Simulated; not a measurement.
# Si4Ce2, PBE: a self-consistent calculation at fixed positions

Program: an electronic-structure code (development build), plane waves with its own PAW datasets. The cell is a known structure type with other elements put in, then strained and with its atoms displaced. It was generated, and needn't be a real material.

## Input

Lengths are in Å, energies in eV and positions fractional. Keys for the starting density, mixing and convergence are left out.

```yaml
crystal:
  lattice:
    - [-0.007871, 4.230156, 0.018954]
    - [4.202123, -0.007871, 0.063351]
    - [1.990423, 2.079218, -6.991506]
  atoms:
    - { symbol: Si, position: [0.419102, 0.414075, 0.166958] }
    - { symbol: Si, position: [0.162662, 0.674876, 0.676506] }
    - { symbol: Si, position: [0.32551, 0.83909, 0.327083] }
    - { symbol: Si, position: [0.585774, 0.594443, 0.84035] }
    - { symbol: Ce, position: [0.998892, 0.989622, 0.005787] }
    - { symbol: Ce, position: [0.750576, 0.274068, 0.495437] }
kpoints:
  mp_grid: { grid: [5, 5, 3], shift: [0.5, 0.0, 0.0] }
magnetization:
  spin_polarized: false
scf:
  occupations: { method: fermi_dirac }
  lower_state_search: "off"
hamiltonian:
  pseudopotentials: { kind: paw }
  xc: pbe
basis:
  ecutwfc: 420
```

## Result

- Free energy: -15698.3345 eV per cell, -2616.3891 eV per atom (its zero depends on the PAW datasets)
- Energy extrapolated to zero smearing: -15698.1540 eV per cell
- Valence electrons: 40
- k-points at the start of the run: 38
- Spin: not polarised

Electrons near each atom are the smooth valence density's integral over a sphere (radii in Å: Si 1.40, Ce 1.40). The spheres may overlap, only waves up to 11 Å⁻¹ are summed, and the values aren't ionic charges.

| Atom | Electrons |
|---|---|
| Si 1 | 3.60 |
| Si 2 | 3.47 |
| Si 3 | 3.52 |
| Si 4 | 3.55 |
| Ce 5 | 9.36 |
| Ce 6 | 9.33 |

Long-wave Fourier components of the smooth valence density, as its integral over the cell times exp(-iG·r), in electrons:

| h k l | d, Å | Re | Im |
|---|---|---|---|
| 0 0 1 | 7.030 | 0.41 | -0.69 |
| 1 0 0 | 4.061 | 3.54 | 3.45 |
| 0 1 0 | 4.059 | 2.56 | -2.72 |
| 1 0 1 | 4.040 | 3.41 | -3.56 |
| 0 1 1 | 3.992 | 3.88 | 3.79 |
| 0 0 2 | 3.515 | 8.19 | 0.03 |
| 0 1 -1 | 3.176 | 5.91 | 5.53 |
| 1 0 -1 | 3.155 | 4.69 | -4.80 |
| 1 0 2 | 3.126 | 4.43 | 4.80 |
| 0 1 2 | 3.082 | 4.02 | -4.96 |
| 1 -1 0 | 2.986 | 0.06 | -1.10 |
| 1 1 1 | 2.975 | 0.04 | 0.63 |
| 1 1 0 | 2.767 | 9.32 | -0.36 |
| 1 -1 1 | 2.764 | 9.19 | 0.36 |

This state isn't known to be the ground state.
